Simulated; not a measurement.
# F6FeNb, r2SCAN +U: a self-consistent calculation at fixed positions

Program: an electronic-structure code (development build), plane waves with its own PAW datasets. The cell is strained, with displaced atoms. It was generated, and needn't be a real material.

## Input

Lengths are in Å, energies in eV and positions fractional. Keys for the starting density, mixing and convergence are left out.

```yaml
crystal:
  lattice:
    - [2.693976, 4.713842, 0.101083]
    - [-2.593451, 4.655803, 0.008404]
    - [0.047504, -3.067959, 4.738984]
  atoms:
    - { symbol: F, position: [0.362215, 0.177999, 0.290524] }
    - { symbol: F, position: [0.733514, 0.3502, 0.261221] }
    - { symbol: F, position: [0.17409, 0.742361, 0.273131] }
    - { symbol: F, position: [0.651602, 0.817982, 0.737601] }
    - { symbol: F, position: [0.263231, 0.6518, 0.751457] }
    - { symbol: F, position: [0.82934, 0.24968, 0.730285] }
    - { symbol: Fe, position: [0.013245, 0.005932, 0.010256] }
    - { symbol: Nb, position: [0.50524, 0.493696, 0.494277] }
kpoints:
  mp_grid: { grid: [4, 4, 4], shift: [0.0, 0.0, 0.5] }
magnetization:
  spin_polarized: true
scf:
  occupations: { method: fermi_dirac, width: 0.0987 }
hamiltonian:
  pseudopotentials: { kind: paw }
  xc: r2scan
  hubbard:
    projectors: all-electron-ortho-atomic
    sites:
      - { species: Fe, l: d, u_eff: 4.94 }
      - { species: Nb, l: d, u_eff: 1.35 }
basis:
  ecutwfc: 500
```

## Result

- Free energy: -13911.6811 eV per cell, -1738.9601 eV per atom (its zero depends on the PAW datasets)
- Energy extrapolated to zero smearing: -13911.6805 eV per cell
- Valence electrons: 71
- k-points at the start of the run: 32
- Spin: collinear
- Total spin moment of the cell: about 3.0 μB

Electrons near each atom are the smooth valence density's integral over a sphere (radii in Å: F 0.96, Fe 1.40, Nb 1.40). The spheres may overlap, only waves up to 11 Å⁻¹ are summed, and the values aren't ionic charges. The spin moments are the program's own, from other spheres that don't overlap.

| Atom | Electrons | Spin moment, μB |
|---|---|---|
| F 1 | 6.83 | 0.01 |
| F 2 | 6.86 | -0.01 |
| F 3 | 6.81 | -0.01 |
| F 4 | 6.79 | 0.01 |
| F 5 | 6.81 | 0.01 |
| F 6 | 6.81 | -0.01 |
| Fe 7 | 15.07 | 3.48 |
| Nb 8 | 12.48 | -0.41 |

Long-wave Fourier components of the smooth valence density, as its integral over the cell times exp(-iG·r), in electrons:

| h k l | d, Å | Re | Im |
|---|---|---|---|
| 0 0 1 | 4.772 | -0.22 | -0.89 |
| 1 0 0 | 4.472 | 1.07 | -0.55 |
| 1 1 -1 | 4.421 | 1.85 | -0.46 |
| 0 1 0 | 4.323 | 1.90 | -0.68 |
| 1 1 0 | 3.960 | 30.3 | -0.88 |
| 0 1 -1 | 3.879 | 28.7 | 1.30 |
| 1 0 -1 | 3.825 | 29.1 | -0.92 |
| 1 0 1 | 2.893 | 10.8 | -0.75 |
| 1 1 -2 | 2.813 | 10.5 | 0.14 |
| 0 1 1 | 2.791 | 8.91 | 0.68 |
| 2 1 -1 | 2.713 | 3.57 | -2.44 |
| 1 2 -1 | 2.663 | 3.16 | -1.82 |
| 1 -1 0 | 2.642 | 3.95 | -0.96 |
| 1 1 1 | 2.468 | 6.49 | -2.34 |

This state isn't known to be the ground state.
